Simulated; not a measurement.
# C4Mo8, a composed functional: a self-consistent calculation at fixed positions

Program: an electronic-structure code (development build), plane waves with its own PAW datasets. The cell is strained, with displaced atoms. It was generated, and needn't be a real material.

## Input

Lengths are in Å, energies in eV and positions fractional. Keys for the starting density, mixing and convergence are left out.

```yaml
crystal:
  lattice:
    - [4.816763, 0.023251, -0.068609]
    - [0.029585, 5.981587, -0.149667]
    - [-0.075492, -0.129422, 5.54853]
  atoms:
    - { symbol: C, position: [0.018532, 0.400286, 0.293809] }
    - { symbol: C, position: [0.497612, 0.112383, 0.7433] }
    - { symbol: C, position: [0.001976, 0.619473, 0.776342] }
    - { symbol: C, position: [0.533624, 0.868115, 0.216971] }
    - { symbol: Mo, position: [0.277603, 0.116179, 0.104271] }
    - { symbol: Mo, position: [0.247363, 0.381425, 0.558391] }
    - { symbol: Mo, position: [0.800429, 0.384087, 0.010004] }
    - { symbol: Mo, position: [0.739522, 0.165778, 0.391141] }
    - { symbol: Mo, position: [0.790682, 0.860319, 0.954625] }
    - { symbol: Mo, position: [0.678428, 0.633068, 0.436594] }
    - { symbol: Mo, position: [0.246833, 0.60103, 0.052638] }
    - { symbol: Mo, position: [0.235222, 0.91278, 0.594691] }
kpoints:
  mp_grid: { grid: [4, 3, 3], shift: [0.0, 0.0, 0.5] }
magnetization:
  spin_polarized: false
scf:
  occupations: { method: fermi_dirac }
  lower_state_search: "off"
hamiltonian:
  pseudopotentials: { kind: paw }
  xc: { exchange: r2scan, correlation: pbe }
basis:
  ecutwfc: 500
```

## Result

- Free energy: -40738.2658 eV per cell, -3394.8555 eV per atom (its zero depends on the PAW datasets)
- Energy extrapolated to zero smearing: -40738.1356 eV per cell
- Valence electrons: 128
- k-points at the start of the run: 19
- Spin: not polarised

Electrons near each atom are the smooth valence density's integral over a sphere (radii in Å: C 1.06, Mo 1.40). The spheres may overlap, only waves up to 11 Å⁻¹ are summed, and the values aren't ionic charges.

| Atom | Electrons |
|---|---|
| C 1 | 4.59 |
| C 2 | 3.95 |
| C 3 | 4.20 |
| C 4 | 4.26 |
| Mo 5 | 12.86 |
| Mo 6 | 13.18 |
| Mo 7 | 13.21 |
| Mo 8 | 12.95 |
| Mo 9 | 13.06 |
| Mo 10 | 12.84 |
| Mo 11 | 13.11 |
| Mo 12 | 12.84 |

Long-wave Fourier components of the smooth valence density, as its integral over the cell times exp(-iG·r), in electrons:

| h k l | d, Å | Re | Im |
|---|---|---|---|
| 0 1 0 | 5.976 | -2.89 | -2.33 |
| 0 0 1 | 5.542 | 2.97 | -9.35 |
| 1 0 0 | 4.815 | 0.27 | -1.56 |
| 0 1 -1 | 4.165 | 7.14 | 1.95 |
| 0 1 1 | 3.970 | -7.64 | 6.60 |
| 1 1 0 | 3.766 | -9.28 | -2.58 |
| 1 -1 0 | 3.734 | -5.29 | -0.54 |
| 1 0 -1 | 3.685 | -0.72 | -0.78 |
| 1 0 1 | 3.586 | 13.9 | 6.84 |
| 1 1 -1 | 3.193 | 4.43 | 6.02 |
| 1 -1 1 | 3.109 | 1.98 | 1.52 |
| 1 -1 -1 | 3.084 | -11.6 | -3.07 |
| 1 1 1 | 3.042 | -10.3 | 3.50 |
| 0 2 0 | 2.988 | 3.39 | 0.27 |

This state isn't known to be the ground state.
